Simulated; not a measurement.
# Ag2Y2, a composed functional: a self-consistent calculation at fixed positions

Program: an electronic-structure code (development build), plane waves with its own PAW datasets. The cell is a known structure type with other elements put in, at an estimated volume, with no exact symmetry. It was generated, and needn't be a real material.

## Input

Lengths are in Å, energies in eV and positions fractional. Keys for the starting density, mixing and convergence are left out.

```yaml
crystal:
  lattice:
    - [3.57118611, -0.00520308, -3.79434916]
    - [0.03431782, 3.67633748, 0.03952191]
    - [3.51048727, 0.07383972, 3.73365032]
  atoms:
    - { symbol: Ag, position: [0.948591, 0.954035, 0.002367] }
    - { symbol: Ag, position: [0.489317, 0.032696, 0.542385] }
    - { symbol: "Y", position: [0.032116, 0.561135, 0.490319] }
    - { symbol: "Y", position: [0.490932, 0.534259, 0.065776] }
kpoints:
  mp_grid: { grid: [2, 3, 2], shift: [0, 0, 0] }
magnetization:
  spin_polarized: false
scf:
  occupations: { method: fermi_dirac }
hamiltonian:
  pseudopotentials: { kind: paw }
  xc:
    exchange: pbe
    correlation: pbe
    exx: { coeff: 0.123, omega: 0.243 }
basis:
  ecutwfc: 420
```

## Result

The hybrid ran on the mesh above. Its free energy and density were then corrected to a 4×5×4 mesh, by adding the change that a PBE run showed between the two meshes.

- Free energy: -22884.8717 eV per cell, -5721.2179 eV per atom (its zero depends on the PAW datasets)
- Valence electrons: 60
- k-points at the start of the run: 8
- Spin: not polarised

Electrons near each atom are the smooth valence density's integral over a sphere (radii in Å: Ag 1.40, Y 1.40). The spheres may overlap, only waves up to 11 Å⁻¹ are summed, and the values aren't ionic charges.

| Atom | Electrons |
|---|---|
| Ag 1 | 18.14 |
| Ag 2 | 18.14 |
| Y 3 | 8.82 |
| Y 4 | 8.81 |

Long-wave Fourier components of the smooth valence density, as the integral over the cell of the density times exp(-iG·r), in electrons:

| h k l | d, Å | Re | Im |
|---|---|---|---|
| 1 0 0 | 5.201 | -0.97 | 2.01 |
| 0 0 1 | 5.114 | -0.10 | 0.29 |
| 1 0 -1 | 3.763 | 15.4 | 8.36 |
| 0 1 0 | 3.675 | 15.7 | 4.95 |
| 1 0 1 | 3.540 | 15.4 | 4.53 |
| 0 1 1 | 3.026 | 1.61 | 10.6 |
| 1 -1 0 | 3.002 | 0.36 | -2.60 |
| 1 1 0 | 3.001 | -1.41 | 11.0 |
| 0 1 -1 | 2.945 | -0.95 | -0.11 |
| 1 -1 -1 | 2.658 | 29.1 | 9.78 |
| 1 1 -1 | 2.601 | 27.8 | 6.49 |
| 2 0 0 | 2.600 | 28.3 | 7.04 |
| 1 1 1 | 2.575 | 26.7 | -2.59 |
| 0 0 2 | 2.557 | 27.6 | -8.53 |

This state isn't known to be the ground state.
